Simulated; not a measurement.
# LuMn6Ge6Si, r2SCAN: a self-consistent calculation at fixed positions

Program: an electronic-structure code (development build), plane waves with its own PAW datasets. The cell is a crystal's, with a point defect. It was generated, and needn't be a real material.

## Input

Lengths are in Å, energies in eV and positions fractional. Keys for the starting density, mixing and convergence are left out.

```yaml
crystal:
  lattice:
    - [2.742111, 4.607883, 0.102864]
    - [-2.648258, 4.553697, 0.031152]
    - [0.111935, 0.120772, 8.412797]
  atoms:
    - { symbol: Lu, position: [0.997781, 0.010731, 0.999921] }
    - { symbol: Mn, position: [0.501091, 0.48481, 0.249489] }
    - { symbol: Mn, position: [0.493574, 0.007961, 0.254526] }
    - { symbol: Mn, position: [0.998316, 0.508662, 0.257135] }
    - { symbol: Mn, position: [0.019779, 0.488705, 0.743171] }
    - { symbol: Mn, position: [0.499617, 0.005499, 0.752985] }
    - { symbol: Mn, position: [0.499989, 0.511758, 0.752673] }
    - { symbol: Ge, position: [0.323069, 0.352616, 0.513754] }
    - { symbol: Ge, position: [0.680095, 0.652539, 0.505775] }
    - { symbol: Ge, position: [0.33732, 0.328925, 0.993627] }
    - { symbol: Ge, position: [0.683562, 0.663154, 0.99814] }
    - { symbol: Ge, position: [0.996212, 0.004128, 0.355229] }
    - { symbol: Ge, position: [0.01229, 0.992195, 0.654547] }
    - { symbol: Si, position: [0.734256, 0.208563, 0.499264] }
kpoints:
  mp_grid: { grid: [4, 4, 2], shift: [0.5, 0.0, 0.0] }
magnetization:
  spin_polarized: false
scf:
  occupations: { method: cold, width: 0.0123 }
  lower_state_search: "off"
hamiltonian:
  pseudopotentials: { kind: paw }
  xc: r2scan
basis:
  ecutwfc: 500
```

## Result

- Free energy: -64609.9260 eV per cell, -4614.9947 eV per atom (its zero depends on the PAW datasets)
- Energy extrapolated to zero smearing: -64609.9256 eV per cell
- Valence electrons: 203
- k-points at the start of the run: 16
- Spin: not polarised

Electrons near each atom are the smooth valence density's integral over a sphere (radii in Å: Lu 1.40, Mn 1.40, Ge 1.40, Si 1.40). The spheres may overlap, only waves up to 11 Å⁻¹ are summed, and the values aren't ionic charges.

| Atom | Electrons |
|---|---|
| Lu 1 | 22.80 |
| Mn 2 | 14.63 |
| Mn 3 | 14.50 |
| Mn 4 | 14.53 |
| Mn 5 | 14.70 |
| Mn 6 | 14.64 |
| Mn 7 | 14.74 |
| Ge 8 | 13.65 |
| Ge 9 | 13.32 |
| Ge 10 | 13.14 |
| Ge 11 | 13.10 |
| Ge 12 | 13.73 |
| Ge 13 | 13.50 |
| Si 14 | 6.09 |

Long-wave Fourier components of the smooth valence density, as its integral over the cell times exp(-iG·r), in electrons:

| h k l | d, Å | Re | Im |
|---|---|---|---|
| 0 0 1 | 8.408 | 3.52 | 2.79 |
| 1 0 0 | 4.684 | -2.58 | 0.99 |
| 0 1 0 | 4.604 | -5.98 | -5.09 |
| 1 1 0 | 4.579 | -2.75 | 2.14 |
| 0 0 2 | 4.204 | -13.3 | 0.42 |
| 1 0 1 | 4.159 | 8.06 | -1.50 |
| 1 1 1 | 4.070 | 5.76 | -1.98 |
| 0 1 -1 | 4.052 | 9.51 | 0.78 |
| 1 0 -1 | 4.029 | 2.01 | -0.19 |
| 0 1 1 | 4.025 | 8.11 | -0.68 |
| 1 1 -1 | 3.974 | 3.67 | -0.86 |
| 1 0 2 | 3.189 | 13.9 | 4.02 |
| 1 1 2 | 3.142 | 14.4 | -1.22 |
| 0 1 -2 | 3.117 | 11.3 | -3.26 |

This state isn't known to be the ground state.
